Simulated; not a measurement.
# Gd4As4Sb3CuHf2, PBE: a self-consistent calculation at fixed positions

Program: an electronic-structure code (development build), plane waves with its own PAW datasets. The cell is a stack of two films. It was generated, and needn't be a real material.

## Input

Lengths are in Å, energies in eV and positions fractional. Keys for the starting density, mixing and convergence are left out.

```yaml
crystal:
  lattice:
    - [4.140631, -0.05367, 0.009481]
    - [0.05367, -3.869866, 0.109941]
    - [0.049391, -0.572709, 20.047712]
  atoms:
    - { symbol: Gd, position: [0.853599, 0.436701, 0.068375] }
    - { symbol: Gd, position: [0.315688, 0.030717, 0.226389] }
    - { symbol: Gd, position: [0.912072, 0.509708, 0.36966] }
    - { symbol: Gd, position: [0.390469, 0.999863, 0.504221] }
    - { symbol: As, position: [0.386738, 0.056145, 0.083062] }
    - { symbol: As, position: [0.886911, 0.504043, 0.223796] }
    - { symbol: As, position: [0.462073, 0.028849, 0.371417] }
    - { symbol: As, position: [0.87885, 0.524472, 0.524155] }
    - { symbol: Sb, position: [0.404064, 0.485444, 0.64741] }
    - { symbol: Cu, position: [0.962158, 0.029145, 0.639396] }
    - { symbol: Hf, position: [0.427631, 0.064792, 0.932597] }
    - { symbol: Hf, position: [0.927789, 0.543245, 0.744586] }
    - { symbol: Sb, position: [0.401147, 0.095224, 0.787866] }
    - { symbol: Sb, position: [0.897307, 0.493162, 0.880752] }
kpoints:
  mp_grid: { grid: [4, 5, 1], shift: [0.0, 0.5, 0.0] }
magnetization:
  spin_polarized: false
scf:
  occupations: { method: fermi_dirac }
  lower_state_search: "off"
hamiltonian:
  pseudopotentials: { kind: paw }
  xc: pbe
basis:
  ecutwfc: 420
```

## Result

- Free energy: -114255.4255 eV per cell, -8161.1018 eV per atom (its zero depends on the PAW datasets)
- Energy extrapolated to zero smearing: -114253.7619 eV per cell
- Valence electrons: 248
- k-points at the start of the run: 11
- Spin: not polarised

Electrons near each atom are the smooth valence density's integral over a sphere (radii in Å: Gd 1.40, As 1.40, Sb 1.40, Cu 1.40, Hf 1.40). The spheres may overlap, only waves up to 11 Å⁻¹ are summed, and the values aren't ionic charges.

| Atom | Electrons |
|---|---|
| Gd 1 | 15.99 |
| Gd 2 | 15.99 |
| Gd 3 | 15.94 |
| Gd 4 | 15.99 |
| As 5 | 14.33 |
| As 6 | 14.28 |
| As 7 | 14.35 |
| As 8 | 14.15 |
| Sb 9 | 13.22 |
| Cu 10 | 18.49 |
| Hf 11 | 23.83 |
| Hf 12 | 24.14 |
| Sb 13 | 13.35 |
| Sb 14 | 13.34 |

Long-wave Fourier components of the smooth valence density, as its integral over the cell times exp(-iG·r), in electrons:

| h k l | d, Å | Re | Im |
|---|---|---|---|
| 0 0 1 | 20.023 | -4.82 | 19.1 |
| 0 0 2 | 10.012 | -9.86 | -3.01 |
| 0 0 3 | 6.674 | 5.98 | -1.49 |
| 0 0 4 | 5.006 | -0.61 | 7.85 |
| 1 0 0 | 4.139 | 7.41 | 0.21 |
| 1 0 1 | 4.057 | -18.9 | 7.61 |
| 1 0 -1 | 4.051 | -12.4 | -16.2 |
| 0 0 5 | 4.005 | -13.2 | 4.19 |
| 0 1 0 | 3.864 | 2.41 | -23.6 |
| 0 1 1 | 3.835 | 5.72 | -24.4 |
| 1 0 2 | 3.830 | -27.0 | -20.9 |
| 1 0 -2 | 3.821 | -26.5 | 17.6 |
| 0 1 -1 | 3.755 | 6.37 | -7.18 |
| 0 1 2 | 3.676 | 21.2 | -1.71 |

This state isn't known to be the ground state.
